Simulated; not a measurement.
# OsHf, PBE: a self-consistent calculation at fixed positions

Program: an electronic-structure code (development build), plane waves with its own PAW datasets. The cell is a known structure type with other elements put in, then strained and with its atoms displaced. It was generated, and needn't be a real material.

## Input

Lengths are in Å, energies in eV and positions fractional. Keys for the starting density, mixing and convergence are left out.

```yaml
crystal:
  lattice:
    - [3.334095, 0.041747, -0.059793]
    - [0.041747, 3.246373, -0.05919]
    - [-0.059793, -0.05919, 3.278681]
  atoms:
    - { symbol: Os, position: [0.49713, 0.518389, 0.492111] }
    - { symbol: Hf, position: [0.992318, 0.999092, 0.020615] }
kpoints:
  mp_grid: { grid: [5, 6, 6], shift: [0.0, 0.0, 0.0] }
magnetization:
  spin_polarized: false
scf:
  occupations: { method: fermi_dirac, width: 0.1485 }
  lower_state_search: "off"
hamiltonian:
  pseudopotentials: { kind: paw }
  xc: pbe
basis:
  ecutwfc: 420
```

## Result

- Free energy: -27107.1493 eV per cell, -13553.5746 eV per atom (its zero depends on the PAW datasets)
- Energy extrapolated to zero smearing: -27107.1344 eV per cell
- Valence electrons: 42
- k-points at the start of the run: 92
- Spin: not polarised

Electrons near each atom are the smooth valence density's integral over a sphere (radii in Å: Os 1.40, Hf 1.40). The spheres may overlap, only waves up to 11 Å⁻¹ are summed, and the values aren't ionic charges.

| Atom | Electrons |
|---|---|
| Os 1 | 14.87 |
| Hf 2 | 24.15 |

Long-wave Fourier components of the smooth valence density, as its integral over the cell times exp(-iG·r), in electrons:

| h k l | d, Å | Re | Im |
|---|---|---|---|
| 1 0 0 | 3.332 | 8.48 | 0.71 |
| 0 0 1 | 3.276 | 8.33 | -2.89 |
| 0 1 0 | 3.244 | 8.52 | 1.25 |
| 1 0 -1 | 2.378 | 21.0 | 2.35 |
| 1 1 0 | 2.353 | 21.0 | 0.12 |
| 0 1 -1 | 2.347 | 20.7 | 0.83 |
| 1 -1 0 | 2.296 | 20.3 | 1.45 |
| 1 0 1 | 2.295 | 20.3 | -0.70 |
| 0 1 1 | 2.265 | 20.0 | -2.12 |
| 1 1 -1 | 1.959 | 6.85 | 2.87 |
| 1 -1 1 | 1.881 | 6.84 | -1.78 |
| 1 -1 -1 | 1.880 | 6.65 | 1.55 |
| 1 1 1 | 1.867 | 6.74 | -0.63 |
| 2 0 0 | 1.666 | 12.7 | 1.03 |

This state isn't known to be the ground state.
